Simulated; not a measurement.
# Co2TbB2, r2SCAN: a self-consistent calculation at fixed positions

Program: an electronic-structure code (development build), plane waves with its own PAW datasets. The cell matches entry 1511007 of the Crystallography Open Database, at 0.962 times its volume per atom.

## Input

Lengths are in Å, energies in eV and positions fractional. Keys for the starting density, mixing and convergence are left out.

```yaml
crystal:
  lattice:
    - [-1.75542234, 1.75542234, 4.64838994]
    - [1.75542234, -1.75542234, 4.64838994]
    - [1.75542234, 1.75542234, -4.64838994]
  atoms:
    - { symbol: Co, position: [0.75, 0.25, 0.5], spin: 3.0 }
    - { symbol: Co, position: [0.25, 0.75, 0.5], spin: 3.0 }
    - { symbol: Tb, position: [0.0, 0.0, 0.0], spin: 6.0 }
    - { symbol: B, position: [0.375, 0.375, 0.0] }
    - { symbol: B, position: [0.625, 0.625, 0.0] }
kpoints:
  mp_grid: { grid: [6, 6, 7], shift: [0.0, 0.0, 0.5] }
magnetization:
  spin_polarized: true
scf:
  occupations: { method: fermi_dirac }
hamiltonian:
  pseudopotentials: { kind: paw }
  xc: r2scan
basis:
  ecutwfc: 500
```

## Result

- Free energy: -20535.2751 eV per cell, -4107.0550 eV per atom (its zero depends on the PAW datasets)
- Energy extrapolated to zero smearing: -20535.2198 eV per cell
- Valence electrons: 59
- k-points at the start of the run: 128 (the crystal's symmetry wasn't imposed)
- Spin: collinear
- Total spin moment of the cell: about 6.2 μB

Electrons near each atom are the smooth valence density's integral over a sphere (radii in Å: Co 1.39, Tb 1.40, B 1.15). The spheres may overlap, only waves up to 11 Å⁻¹ are summed, and the values aren't ionic charges. The spin moments are the program's own, from other spheres that don't overlap.

| Atom | Electrons | Spin moment, μB |
|---|---|---|
| Co 1 | 17.35 | -0.01 |
| Co 2 | 17.35 | -0.01 |
| Tb 3 | 16.79 | 6.11 |
| B 4 | 2.90 | -0.01 |
| B 5 | 2.90 | -0.01 |

Long-wave Fourier components of the smooth valence density, as its integral over the cell times exp(-iG·r), in electrons:

| h k l | d, Å | Re | Im |
|---|---|---|---|
| 1 1 -1 | 4.648 | -14.9 | 0.00 |
| 0 1 0 | 3.284 | 10.1 | 0.00 |
| 0 1 -1 | 3.284 | 10.1 | 0.00 |
| 1 0 0 | 3.284 | 10.1 | 0.00 |
| 1 0 -1 | 3.284 | 10.1 | 0.00 |
| 0 0 1 | 2.482 | -11.0 | 0.00 |
| 1 -1 0 | 2.482 | -11.0 | 0.00 |
| 2 2 -2 | 2.324 | 28.8 | 0.00 |
| 1 2 -2 | 2.323 | 10.2 | 0.00 |
| 1 2 -1 | 2.323 | 10.2 | 0.00 |
| 2 1 -1 | 2.323 | 10.2 | 0.00 |
| 2 1 -2 | 2.323 | 10.2 | 0.00 |
| 0 2 -1 | 2.190 | 29.0 | 0.00 |
| 1 1 0 | 2.190 | 29.0 | 0.00 |

This state isn't known to be the ground state. An open f shell has many self-consistent states, and a run often ends in a higher one.
